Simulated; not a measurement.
# Gd3NIn, r2SCAN: a self-consistent calculation at fixed positions

Program: an electronic-structure code (development build), plane waves with its own PAW datasets. The cell is a slab in vacuum. It was generated, and needn't be a real material.

## Input

Lengths are in Å, energies in eV and positions fractional. Keys for the starting density, mixing and convergence are left out.

```yaml
crystal:
  lattice:
    - [4.831003, 0.0, 0.0]
    - [-0.010832, -4.801884, 0.0]
    - [0.0, 0.0, 19.45264469]
  atoms:
    - { symbol: Gd, position: [0.48912, 0.526195, 0.43695858] }
    - { symbol: Gd, position: [0.504496, 0.030462, 0.55318926] }
    - { symbol: Gd, position: [0.017678, 0.454509, 0.56304142] }
    - { symbol: "N", position: [0.51973, 0.466112, 0.5617241] }
    - { symbol: In, position: [0.008842, 0.022977, 0.43733804] }
kpoints:
  mp_grid: { grid: [4, 4, 1], shift: [0.5, 0.0, 0.0] }
magnetization:
  spin_polarized: false
scf:
  occupations: { method: fermi_dirac }
hamiltonian:
  pseudopotentials: { kind: paw }
  xc: r2scan
efield:
  axis: 3
  dipole_correction: true
basis:
  ecutwfc: 500
```

## Result

- Free energy: -34013.3825 eV per cell, -6802.6765 eV per atom (its zero depends on the PAW datasets)
- Energy extrapolated to zero smearing: -34013.1907 eV per cell
- Valence electrons: 72
- k-points at the start of the run: 8
- Spin: not polarised

Electrons near each atom are the smooth valence density's integral over a sphere (radii in Å: Gd 1.40, N 1.02, In 1.40). The spheres may overlap, only waves up to 11 Å⁻¹ are summed, and the values aren't ionic charges.

| Atom | Electrons |
|---|---|
| Gd 1 | 15.83 |
| Gd 2 | 16.08 |
| Gd 3 | 15.93 |
| N 4 | 4.89 |
| In 5 | 11.51 |

Long-wave Fourier components of the smooth valence density, as its integral over the cell times exp(-iG·r), in electrons:

| h k l | d, Å | Re | Im |
|---|---|---|---|
| 0 0 1 | 19.453 | -65.9 | 2.75 |
| 0 0 2 | 9.726 | 49.2 | -5.16 |
| 0 0 3 | 6.484 | -26.5 | 6.96 |
| 0 0 4 | 4.863 | 3.21 | -7.95 |
| 1 0 0 | 4.831 | -8.21 | -2.14 |
| 0 1 0 | 4.802 | -7.58 | -6.84 |
| 1 0 1 | 4.689 | 7.49 | 2.35 |
| 1 0 -1 | 4.689 | 8.17 | 1.54 |
| 0 1 1 | 4.662 | 9.71 | 5.28 |
| 0 1 -1 | 4.662 | 3.64 | 7.32 |
| 1 0 2 | 4.327 | -6.12 | -2.00 |
| 1 0 -2 | 4.327 | -7.32 | -0.82 |
| 0 1 2 | 4.306 | -9.63 | -3.23 |
| 0 1 -2 | 4.306 | 1.29 | -6.40 |

This state isn't known to be the ground state.
